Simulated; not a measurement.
# IrCs2Be6, PBE: a self-consistent calculation at fixed positions

Program: an electronic-structure code (development build), plane waves with its own PAW datasets. The cell is a known structure type with other elements put in, at an estimated volume. It was generated, and needn't be a real material.

## Input

Lengths are in Å, energies in eV and positions fractional. Keys for the starting density, mixing and convergence are left out.

```yaml
crystal:
  lattice:
    - [2.90371939, 5.02938801, 0.0]
    - [-2.90371939, 5.02938801, 0.0]
    - [0.0, 0.0, 4.66195715]
  atoms:
    - { symbol: Ir, position: [0.0, 0.0, 0.5] }
    - { symbol: Cs, position: [0.6667, 0.6666, 0.20338] }
    - { symbol: Cs, position: [0.3333, 0.3334, 0.79662] }
    - { symbol: Be, position: [0.15652, 0.15648, 0.2798] }
    - { symbol: Be, position: [0.687, 0.15652, 0.2798] }
    - { symbol: Be, position: [0.15648, 0.687, 0.2798] }
    - { symbol: Be, position: [0.313, 0.84352, 0.7202] }
    - { symbol: Be, position: [0.84352, 0.84348, 0.7202] }
    - { symbol: Be, position: [0.84348, 0.313, 0.7202] }
  symmetry: { detect: false, time_reversal: true }
kpoints:
  mp_grid: { grid: [4, 4, 4], shift: [0.0, 0.0, 0.5] }
magnetization:
  spin_polarized: true
scf:
  occupations: { method: fermi_dirac }
  lower_state_search: "off"
hamiltonian:
  pseudopotentials: { kind: paw }
  xc: pbe
basis:
  ecutwfc: 420
```

## Result

- Free energy: -23817.1384 eV per cell, -2646.3487 eV per atom (its zero depends on the PAW datasets)
- Energy extrapolated to zero smearing: -23817.0610 eV per cell
- Valence electrons: 47
- k-points at the start of the run: 32
- Spin: collinear, with every site's spin moment under 0.01 μB

Electrons near each atom are the smooth valence density's integral over a sphere (radii in Å: Ir 1.40, Cs 1.40, Be 1.31). The spheres may overlap, only waves up to 11 Å⁻¹ are summed, and the values aren't ionic charges.

| Atom | Electrons |
|---|---|
| Ir 1 | 17.35 |
| Cs 2 | 6.87 |
| Cs 3 | 6.87 |
| Be 4 | 2.62 |
| Be 5 | 2.62 |
| Be 6 | 2.62 |
| Be 7 | 2.62 |
| Be 8 | 2.62 |
| Be 9 | 2.62 |

Long-wave Fourier components of the smooth valence density, as its integral over the cell times exp(-iG·r), in electrons:

| h k l | d, Å | Re | Im |
|---|---|---|---|
| 0 1 0 | 5.029 | 10.0 | 0.00 |
| 1 0 0 | 5.029 | 10.0 | 0.00 |
| 1 1 0 | 5.029 | 10.0 | 0.00 |
| 0 0 1 | 4.662 | -11.9 | 0.00 |
| 0 1 1 | 3.419 | -7.46 | 0.00 |
| 0 1 -1 | 3.419 | -17.7 | 0.00 |
| 1 0 1 | 3.419 | -7.46 | 0.00 |
| 1 0 -1 | 3.419 | -17.7 | 0.00 |
| 1 1 1 | 3.419 | -17.7 | 0.00 |
| 1 1 -1 | 3.419 | -7.46 | 0.00 |
| 1 -1 0 | 2.904 | 14.4 | 0.00 |
| 1 2 0 | 2.904 | 14.4 | 0.00 |
| 2 1 0 | 2.904 | 14.4 | 0.00 |
| 0 2 0 | 2.515 | 5.47 | 0.00 |

This state isn't known to be the ground state.
